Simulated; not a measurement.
# Mn3Rh3Sb3, PBE: a self-consistent calculation at fixed positions

Program: an electronic-structure code (development build), plane waves with its own PAW datasets. The cell is a known structure type with other elements put in, then strained and with its atoms displaced. It was generated, and needn't be a real material.

## Input

Lengths are in Å, energies in eV and positions fractional. Keys for the starting density, mixing and convergence are left out.

```yaml
crystal:
  lattice:
    - [6.810875, 0.032057, -0.009355]
    - [-3.377676, 5.939893, -0.002712]
    - [-0.00536, -0.004889, 3.907991]
  atoms:
    - { symbol: Mn, position: [0.577329, 0.95925, 0.468552] }
    - { symbol: Mn, position: [0.407215, 0.387242, 0.489148] }
    - { symbol: Mn, position: [0.992223, 0.588791, 0.496979] }
    - { symbol: Rh, position: [0.272012, 0.997233, 0.95721] }
    - { symbol: Rh, position: [0.816844, 0.7484, 0.985654] }
    - { symbol: Rh, position: [0.993833, 0.280956, 0.963603] }
    - { symbol: Sb, position: [0.00239, 0.010063, 0.456872] }
    - { symbol: Sb, position: [0.324761, 0.667339, 0.001942] }
    - { symbol: Sb, position: [0.675575, 0.352447, 0.989485] }
kpoints:
  mp_grid: { grid: [3, 3, 5], shift: [0.0, 0.5, 0.5] }
magnetization:
  spin_polarized: true
  magnetic_field: 18.74
scf:
  occupations: { method: fermi_dirac, width: 0.041 }
hamiltonian:
  pseudopotentials: { kind: paw }
  xc: pbe
basis:
  ecutwfc: 420
```

## Result

- Free energy: -50358.4625 eV per cell, -5595.3847 eV per atom (its zero depends on the PAW datasets)
- Energy extrapolated to zero smearing: -50358.4483 eV per cell
- Valence electrons: 141
- k-points at the start of the run: 23
- Spin: collinear
- Total spin moment of the cell: about 10.3 μB

Electrons near each atom are the smooth valence density's integral over a sphere (radii in Å: Mn 1.40, Rh 1.40, Sb 1.40). The spheres may overlap, only waves up to 11 Å⁻¹ are summed, and the values aren't ionic charges. The spin moments are the program's own, from other spheres that don't overlap.

| Atom | Electrons | Spin moment, μB |
|---|---|---|
| Mn 1 | 14.08 | 3.54 |
| Mn 2 | 14.09 | 3.52 |
| Mn 3 | 14.24 | 3.51 |
| Rh 4 | 16.43 | 0.00 |
| Rh 5 | 16.57 | 0.00 |
| Rh 6 | 16.45 | -0.07 |
| Sb 7 | 13.47 | -0.05 |
| Sb 8 | 13.41 | -0.07 |
| Sb 9 | 13.54 | -0.06 |

Long-wave Fourier components of the smooth valence density, as its integral over the cell times exp(-iG·r), in electrons:

| h k l | d, Å | Re | Im |
|---|---|---|---|
| 0 1 0 | 5.956 | 2.06 | 2.39 |
| 1 0 0 | 5.936 | 10.6 | -1.22 |
| 1 -1 0 | 5.889 | 0.27 | -6.92 |
| 0 0 1 | 3.908 | 13.4 | 1.83 |
| 1 1 0 | 3.444 | -2.56 | -2.19 |
| 1 -2 0 | 3.416 | 2.08 | 3.99 |
| 2 -1 0 | 3.405 | 8.54 | 2.00 |
| 0 1 -1 | 3.271 | -5.68 | 2.19 |
| 1 0 -1 | 3.270 | 2.37 | -1.61 |
| 0 1 1 | 3.264 | -1.48 | -1.14 |
| 1 0 1 | 3.259 | 6.14 | 2.66 |
| 1 -1 -1 | 3.258 | -9.37 | -3.57 |
| 1 -1 1 | 3.255 | -3.50 | -7.35 |
| 0 2 0 | 2.978 | 6.95 | 10.0 |

This state isn't known to be the ground state.
